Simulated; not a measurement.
# Cs2Cl2O8, r2SCAN: a self-consistent calculation at fixed positions

Program: an electronic-structure code (development build), plane waves with its own PAW datasets. The cell is a slab in vacuum. It was generated, and needn't be a real material.

## Input

Lengths are in Å, energies in eV and positions fractional. Keys for the starting density, mixing and convergence are left out.

```yaml
crystal:
  lattice:
    - [5.478596, 0.0, 0.0]
    - [0.361511, -5.370698, 0.0]
    - [0.0, 0.0, 23.06899941]
  atoms:
    - { symbol: Cs, position: [0.233385, 0.729692, 0.41222822] }
    - { symbol: Cs, position: [0.701496, 0.222818, 0.58757201] }
    - { symbol: Cl, position: [0.727814, 0.228383, 0.41068629] }
    - { symbol: Cl, position: [0.210833, 0.730687, 0.58602923] }
    - { symbol: O, position: [0.730433, 0.498109, 0.45785917] }
    - { symbol: O, position: [0.195925, 0.958162, 0.63154015] }
    - { symbol: O, position: [0.994149, 0.252131, 0.36845985] }
    - { symbol: O, position: [0.473552, 0.723131, 0.54313885] }
    - { symbol: O, position: [0.490064, 0.243937, 0.36958713] }
    - { symbol: O, position: [0.961186, 0.726019, 0.54298944] }
    - { symbol: O, position: [0.725303, 0.977599, 0.45766864] }
    - { symbol: O, position: [0.196734, 0.466233, 0.62990085] }
kpoints:
  mp_grid: { grid: [4, 4, 1], shift: [0.0, 0.0, 0.0] }
magnetization:
  spin_polarized: false
scf:
  occupations: { method: fermi_dirac }
  lower_state_search: "off"
hamiltonian:
  pseudopotentials: { kind: paw }
  xc: r2scan
efield:
  axis: 3
  dipole_correction: true
  amplitude: -0.283
basis:
  ecutwfc: 500
```

## Result

- Free energy: -18067.1731 eV per cell, -1505.5978 eV per atom (its zero depends on the PAW datasets)
- Energy extrapolated to zero smearing: -18067.1726 eV per cell
- Valence electrons: 80
- k-points at the start of the run: 10
- Spin: not polarised

Electrons near each atom are the smooth valence density's integral over a sphere (radii in Å: Cs 1.40, Cl 1.28, O 0.95). The spheres may overlap, only waves up to 11 Å⁻¹ are summed, and the values aren't ionic charges.

| Atom | Electrons |
|---|---|
| Cs 1 | 6.69 |
| Cs 2 | 6.69 |
| Cl 3 | 7.20 |
| Cl 4 | 7.40 |
| O 5 | 5.44 |
| O 6 | 5.62 |
| O 7 | 5.46 |
| O 8 | 5.48 |
| O 9 | 5.61 |
| O 10 | 5.53 |
| O 11 | 5.49 |
| O 12 | 5.49 |

Long-wave Fourier components of the smooth valence density, as its integral over the cell times exp(-iG·r), in electrons:

| h k l | d, Å | Re | Im |
|---|---|---|---|
| 0 0 1 | 23.069 | -66.0 | -0.02 |
| 0 0 2 | 11.534 | 31.9 | -0.04 |
| 0 0 3 | 7.690 | 4.15 | 0.20 |
| 0 0 4 | 5.767 | -25.3 | -0.37 |
| 1 0 0 | 5.466 | 1.46 | 0.63 |
| 0 1 0 | 5.371 | -1.51 | 0.86 |
| 1 0 1 | 5.319 | 9.04 | -0.84 |
| 1 0 -1 | 5.319 | -9.85 | -6.30 |
| 0 1 1 | 5.231 | -8.56 | -4.27 |
| 0 1 -1 | 5.231 | 11.6 | -3.52 |
| 1 0 2 | 4.940 | -15.9 | 6.27 |
| 1 0 -2 | 4.940 | 12.0 | 14.0 |
| 0 1 2 | 4.869 | 13.2 | 11.4 |
| 0 1 -2 | 4.869 | -16.3 | 9.90 |

This state isn't known to be the ground state.
